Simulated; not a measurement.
# CoN6P6H3, r2SCAN: a self-consistent calculation at fixed positions

Program: an electronic-structure code (development build), plane waves with its own PAW datasets. The cell is a known structure type with other elements put in, then strained and with its atoms displaced. It was generated, and needn't be a real material.

## Input

Lengths are in Å, energies in eV and positions fractional. Keys for the starting density, mixing and convergence are left out.

```yaml
crystal:
  lattice:
    - [7.382802, 0.155569, -0.003155]
    - [-3.556674, 6.316404, -0.062391]
    - [-0.002814, -0.06588, 6.439872]
  atoms:
    - { symbol: Co, position: [0.99167, 0.9882, 0.003158] }
    - { symbol: "N", position: [0.374005, 0.99259, 0.317373] }
    - { symbol: "N", position: [0.003719, 0.375711, 0.326064] }
    - { symbol: "N", position: [0.616288, 0.601108, 0.327829] }
    - { symbol: "N", position: [0.010456, 0.627929, 0.663489] }
    - { symbol: "N", position: [0.6142, 0.993333, 0.714735] }
    - { symbol: "N", position: [0.376982, 0.404033, 0.688995] }
    - { symbol: P, position: [0.229065, 0.985842, 0.196014] }
    - { symbol: P, position: [0.012619, 0.248716, 0.176677] }
    - { symbol: P, position: [0.755839, 0.765035, 0.202363] }
    - { symbol: P, position: [0.024834, 0.795196, 0.790554] }
    - { symbol: P, position: [0.755213, 0.973089, 0.797766] }
    - { symbol: P, position: [0.223041, 0.235972, 0.82584] }
    - { symbol: H, position: [0.47984, 0.992747, 0.50625] }
    - { symbol: H, position: [0.996525, 0.473277, 0.476537] }
    - { symbol: H, position: [0.499934, 0.508751, 0.513598] }
kpoints:
  mp_grid: { grid: [3, 3, 3], shift: [0.5, 0.5, 0.5] }
magnetization:
  spin_polarized: false
scf:
  occupations: { method: fermi_dirac }
  lower_state_search: "off"
hamiltonian:
  pseudopotentials: { kind: paw }
  xc: r2scan
basis:
  ecutwfc: 500
```

## Result

- Free energy: -12022.4829 eV per cell, -751.4052 eV per atom (its zero depends on the PAW datasets)
- Energy extrapolated to zero smearing: -12022.3297 eV per cell
- Valence electrons: 80
- k-points at the start of the run: 14
- Spin: not polarised

Electrons near each atom are the smooth valence density's integral over a sphere (radii in Å: Co 1.39, N 1.02, P 1.39, H 0.66). The spheres may overlap, only waves up to 11 Å⁻¹ are summed, and the values aren't ionic charges.

| Atom | Electrons |
|---|---|
| Co 1 | 18.16 |
| N 2 | 5.33 |
| N 3 | 5.38 |
| N 4 | 5.12 |
| N 5 | 5.12 |
| N 6 | 5.43 |
| N 7 | 4.97 |
| P 8 | 6.42 |
| P 9 | 6.37 |
| P 10 | 5.89 |
| P 11 | 6.17 |
| P 12 | 6.74 |
| P 13 | 5.61 |
| H 14 | 0.45 |
| H 15 | 0.65 |
| H 16 | 0.52 |

Long-wave Fourier components of the smooth valence density, as its integral over the cell times exp(-iG·r), in electrons:

| h k l | d, Å | Re | Im |
|---|---|---|---|
| 1 0 0 | 6.509 | 19.8 | -0.96 |
| 0 0 1 | 6.439 | 9.93 | 0.25 |
| 0 1 0 | 6.389 | 19.4 | 2.51 |
| 1 -1 0 | 6.276 | 20.0 | 0.86 |
| 1 0 -1 | 4.602 | 18.5 | 1.40 |
| 0 1 -1 | 4.582 | 22.1 | -1.20 |
| 1 0 1 | 4.554 | 18.6 | -0.23 |
| 1 -1 1 | 4.516 | 18.3 | 0.93 |
| 0 1 1 | 4.490 | 19.8 | 0.39 |
| 1 -1 -1 | 4.473 | 21.0 | 0.71 |
| 1 1 0 | 3.758 | -0.05 | 0.94 |
| 2 -1 0 | 3.689 | -0.57 | 0.92 |
| 1 -2 0 | 3.623 | -2.66 | -2.53 |
| 1 1 -1 | 3.271 | 38.4 | 1.90 |

This state isn't known to be the ground state.
